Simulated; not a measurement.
# K2Se4Nb2YRbS2, a composed functional: a self-consistent calculation at fixed positions

Program: an electronic-structure code (development build), plane waves with its own PAW datasets. The cell is a stack of two films. It was generated, and needn't be a real material.

## Input

Lengths are in Å, energies in eV and positions fractional. Keys for the starting density, mixing and convergence are left out.

```yaml
crystal:
  lattice:
    - [3.800399, -0.01143, -0.004895]
    - [-1.890297, -3.304024, 0.008168]
    - [-0.031712, -0.042801, 24.606545]
  atoms:
    - { symbol: K, position: [0.954656, 0.378029, 0.343702] }
    - { symbol: K, position: [0.937115, 0.358927, 0.046952] }
    - { symbol: Se, position: [0.603111, 0.677071, 0.430981] }
    - { symbol: Se, position: [0.232421, 0.019221, 0.133082] }
    - { symbol: Se, position: [0.62439, 0.713639, 0.551484] }
    - { symbol: Se, position: [0.30408, 0.041071, 0.255787] }
    - { symbol: Nb, position: [0.976245, 0.363066, 0.493536] }
    - { symbol: Nb, position: [0.934174, 0.341478, 0.195907] }
    - { symbol: "Y", position: [0.948915, 0.620932, 0.849555] }
    - { symbol: Rb, position: [0.267351, 0.261406, 0.671512] }
    - { symbol: S, position: [0.317511, 0.281103, 0.921908] }
    - { symbol: S, position: [0.62642, 0.951347, 0.784963] }
kpoints:
  mp_grid: { grid: [5, 5, 1], shift: [0.5, 0.5, 0.0] }
magnetization:
  spin_polarized: false
scf:
  occupations: { method: fermi_dirac }
  lower_state_search: "off"
hamiltonian:
  pseudopotentials: { kind: paw }
  xc: { exchange: { slater: 0.25, rpbe: 0.75 }, correlation: pbe }
basis:
  ecutwfc: 420
```

## Result

- Free energy: -42710.8287 eV per cell, -3559.2357 eV per atom (its zero depends on the PAW datasets)
- Energy extrapolated to zero smearing: -42710.8068 eV per cell
- Valence electrons: 140
- k-points at the start of the run: 13
- Spin: not polarised

Electrons near each atom are the smooth valence density's integral over a sphere (radii in Å: K 1.40, Se 1.40, Nb 1.40, Y 1.40, Rb 1.40, S 1.32). The spheres may overlap, only waves up to 11 Å⁻¹ are summed, and the values aren't ionic charges.

| Atom | Electrons |
|---|---|
| K 1 | 7.96 |
| K 2 | 7.88 |
| Se 3 | 15.20 |
| Se 4 | 15.20 |
| Se 5 | 15.20 |
| Se 6 | 15.23 |
| Nb 7 | 11.28 |
| Nb 8 | 11.26 |
| Y 9 | 8.84 |
| Rb 10 | 7.46 |
| S 11 | 5.27 |
| S 12 | 5.38 |

Long-wave Fourier components of the smooth valence density, as its integral over the cell times exp(-iG·r), in electrons:

| h k l | d, Å | Re | Im |
|---|---|---|---|
| 0 0 1 | 24.606 | -15.7 | -26.7 |
| 0 0 2 | 12.303 | 2.03 | -5.35 |
| 0 0 3 | 8.202 | -36.0 | 4.29 |
| 0 0 4 | 6.152 | 3.71 | 3.41 |
| 0 0 5 | 4.921 | -4.98 | -7.65 |
| 0 0 6 | 4.101 | -1.27 | -4.77 |
| 0 0 7 | 3.515 | 10.7 | 14.0 |
| 0 1 0 | 3.310 | -3.57 | -5.57 |
| 1 0 0 | 3.304 | 6.06 | -2.95 |
| 1 -1 0 | 3.287 | 3.82 | -0.55 |
| 0 1 1 | 3.282 | 2.26 | -28.3 |
| 0 1 -1 | 3.279 | 26.9 | -6.14 |
| 1 0 -1 | 3.275 | 28.3 | -11.8 |
| 1 0 1 | 3.275 | 3.27 | -26.1 |

This state isn't known to be the ground state.
